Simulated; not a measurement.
# Ba7F16, PBE: a self-consistent calculation at fixed positions

Program: an electronic-structure code (development build), plane waves with its own PAW datasets. The cell is a crystal's, with a point defect. It was generated, and needn't be a real material.

## Input

Lengths are in Å, energies in eV and positions fractional. Keys for the starting density, mixing and convergence are left out.

```yaml
crystal:
  lattice:
    - [0.0, 6.15804706, 6.15804706]
    - [6.15804706, 0.0, 6.15804706]
    - [6.15804706, 6.15804706, 0.0]
  atoms:
    - { symbol: Ba, position: [0.0, 0.0, 0.5] }
    - { symbol: Ba, position: [0.0, 0.5, 0.0] }
    - { symbol: Ba, position: [0.0, 0.5, 0.5] }
    - { symbol: Ba, position: [0.5, 0.0, 0.0] }
    - { symbol: Ba, position: [0.5, 0.0, 0.5] }
    - { symbol: Ba, position: [0.5, 0.5, 0.0] }
    - { symbol: Ba, position: [0.5, 0.5, 0.5] }
    - { symbol: F, position: [0.125, 0.125, 0.125], spin: 0.125 }
    - { symbol: F, position: [0.125, 0.125, 0.625], spin: 0.125 }
    - { symbol: F, position: [0.125, 0.625, 0.125], spin: 0.125 }
    - { symbol: F, position: [0.125, 0.625, 0.625] }
    - { symbol: F, position: [0.625, 0.125, 0.125], spin: 0.125 }
    - { symbol: F, position: [0.625, 0.125, 0.625] }
    - { symbol: F, position: [0.625, 0.625, 0.125] }
    - { symbol: F, position: [0.625, 0.625, 0.625] }
    - { symbol: F, position: [0.375, 0.375, 0.375] }
    - { symbol: F, position: [0.375, 0.375, 0.875] }
    - { symbol: F, position: [0.375, 0.875, 0.375] }
    - { symbol: F, position: [0.375, 0.875, 0.875], spin: 0.125 }
    - { symbol: F, position: [0.875, 0.375, 0.375] }
    - { symbol: F, position: [0.875, 0.375, 0.875], spin: 0.125 }
    - { symbol: F, position: [0.875, 0.875, 0.375], spin: 0.125 }
    - { symbol: F, position: [0.875, 0.875, 0.875], spin: 0.125 }
kpoints:
  mp_grid: { grid: [3, 3, 3], shift: [0.0, 0.0, 0.0] }
magnetization:
  spin_polarized: true
scf:
  occupations: { method: fermi_dirac }
hamiltonian:
  pseudopotentials: { kind: paw }
  xc: pbe
basis:
  ecutwfc: 420
total_charge: -1
```

## Result

- Free energy: -54613.8082 eV per cell, -2374.5134 eV per atom (its zero depends on the PAW datasets)
- Energy extrapolated to zero smearing: -54613.6230 eV per cell
- Valence electrons: 183
- k-points at the start of the run: 4
- Spin: collinear, with every site's spin moment under 0.01 μB

Electrons near each atom are the smooth valence density's integral over a sphere (radii in Å: Ba 1.40, F 0.96). The spheres may overlap, only waves up to 11 Å⁻¹ are summed, and the values aren't ionic charges.

| Atom | Electrons |
|---|---|
| Ba 1 | 7.38 |
| Ba 2 | 7.38 |
| Ba 3 | 7.38 |
| Ba 4 | 7.38 |
| Ba 5 | 7.38 |
| Ba 6 | 7.38 |
| Ba 7 | 7.39 |
| F 8 | 6.65 |
| F 9 | 6.65 |
| F 10 | 6.65 |
| F 11 | 6.71 |
| F 12 | 6.65 |
| F 13 | 6.71 |
| F 14 | 6.71 |
| F 15 | 6.71 |
| F 16 | 6.71 |
| F 17 | 6.71 |
| F 18 | 6.71 |
| F 19 | 6.65 |
| F 20 | 6.71 |
| F 21 | 6.65 |
| F 22 | 6.65 |
| F 23 | 6.65 |

Long-wave Fourier components of the smooth valence density, as its integral over the cell times exp(-iG·r), in electrons:

| h k l | d, Å | Re | Im |
|---|---|---|---|
| 0 0 1 | 7.111 | -7.67 | 0.00 |
| 0 1 0 | 7.111 | -7.67 | 0.00 |
| 1 0 0 | 7.111 | -7.67 | 0.00 |
| 1 1 1 | 7.111 | -7.67 | 0.00 |
| 0 1 1 | 6.158 | -7.20 | 0.00 |
| 1 0 1 | 6.158 | -7.20 | 0.00 |
| 1 1 0 | 6.158 | -7.20 | 0.00 |
| 0 1 -1 | 4.354 | -5.63 | 0.00 |
| 1 0 -1 | 4.354 | -5.63 | 0.00 |
| 1 1 2 | 4.354 | -5.63 | 0.00 |
| 1 2 1 | 4.354 | -5.63 | 0.00 |
| 1 -1 0 | 4.354 | -5.63 | 0.00 |
| 2 1 1 | 4.354 | -5.63 | 0.00 |
| 0 1 2 | 3.713 | -4.71 | 0.00 |

This state isn't known to be the ground state.
